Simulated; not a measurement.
# Li2Ca2N2, PBEsol: a self-consistent calculation at fixed positions

Program: an electronic-structure code (development build), plane waves with its own PAW datasets. The cell is a known structure type with other elements put in, at an estimated volume, with no exact symmetry. It was generated, and needn't be a real material.

## Input

Lengths are in Å, energies in eV and positions fractional. Keys for the starting density, mixing and convergence are left out.

```yaml
crystal:
  lattice:
    - [3.46772044, 0.01809472, 0.00026397]
    - [0.01809472, 3.49470163, -0.03259738]
    - [0.00055883, -0.06901094, 7.42279685]
  atoms:
    - { symbol: Li, position: [0.008942, 0.492939, 0.085606] }
    - { symbol: Li, position: [0.520022, 0.973705, 0.930019] }
    - { symbol: Ca, position: [0.991509, 0.475817, 0.644439] }
    - { symbol: Ca, position: [0.510353, 0.993355, 0.361428] }
    - { symbol: "N", position: [0.005069, 0.52287, 0.342516] }
    - { symbol: "N", position: [0.489124, 0.00569, 0.672994] }
kpoints:
  mp_grid: { grid: [5, 5, 3], shift: [0.5, 0.5, 0.0] }
magnetization:
  spin_polarized: false
scf:
  occupations: { method: fermi_dirac }
  lower_state_search: "off"
hamiltonian:
  pseudopotentials: { kind: paw }
  xc: pbesol
basis:
  ecutwfc: 420
```

## Result

- Free energy: -4752.5593 eV per cell, -792.0932 eV per atom (its zero depends on the PAW datasets)
- Energy extrapolated to zero smearing: -4752.4990 eV per cell
- Valence electrons: 36
- k-points at the start of the run: 38
- Spin: not polarised

Electrons near each atom are the smooth valence density's integral over a sphere (radii in Å: Li 1.40, Ca 1.40, N 1.02). The spheres may overlap, only waves up to 11 Å⁻¹ are summed, and the values aren't ionic charges.

| Atom | Electrons |
|---|---|
| Li 1 | 3.01 |
| Li 2 | 2.99 |
| Ca 3 | 8.77 |
| Ca 4 | 8.75 |
| N 5 | 4.70 |
| N 6 | 4.67 |

Long-wave Fourier components of the smooth valence density, as the integral over the cell of the density times exp(-iG·r), in electrons:

| h k l | d, Å | Re | Im |
|---|---|---|---|
| 0 0 1 | 7.422 | -11.5 | 0.22 |
| 0 0 2 | 3.711 | -4.65 | 0.29 |
| 0 1 0 | 3.494 | 0.07 | -0.04 |
| 1 0 0 | 3.468 | 0.03 | 0.48 |
| 0 1 -1 | 3.184 | -1.14 | 1.40 |
| 1 0 1 | 3.142 | -0.21 | 0.88 |
| 1 0 -1 | 3.141 | -0.24 | -1.16 |
| 0 1 1 | 3.139 | 1.43 | -0.65 |
| 0 1 -2 | 2.568 | 1.77 | -7.16 |
| 1 0 2 | 2.534 | -0.52 | -7.18 |
| 1 0 -2 | 2.533 | 0.24 | 7.40 |
| 0 1 2 | 2.521 | -1.53 | 7.41 |
| 1 1 0 | 2.474 | -18.3 | -0.47 |
| 0 0 3 | 2.474 | 14.2 | -1.32 |

This state isn't known to be the ground state.
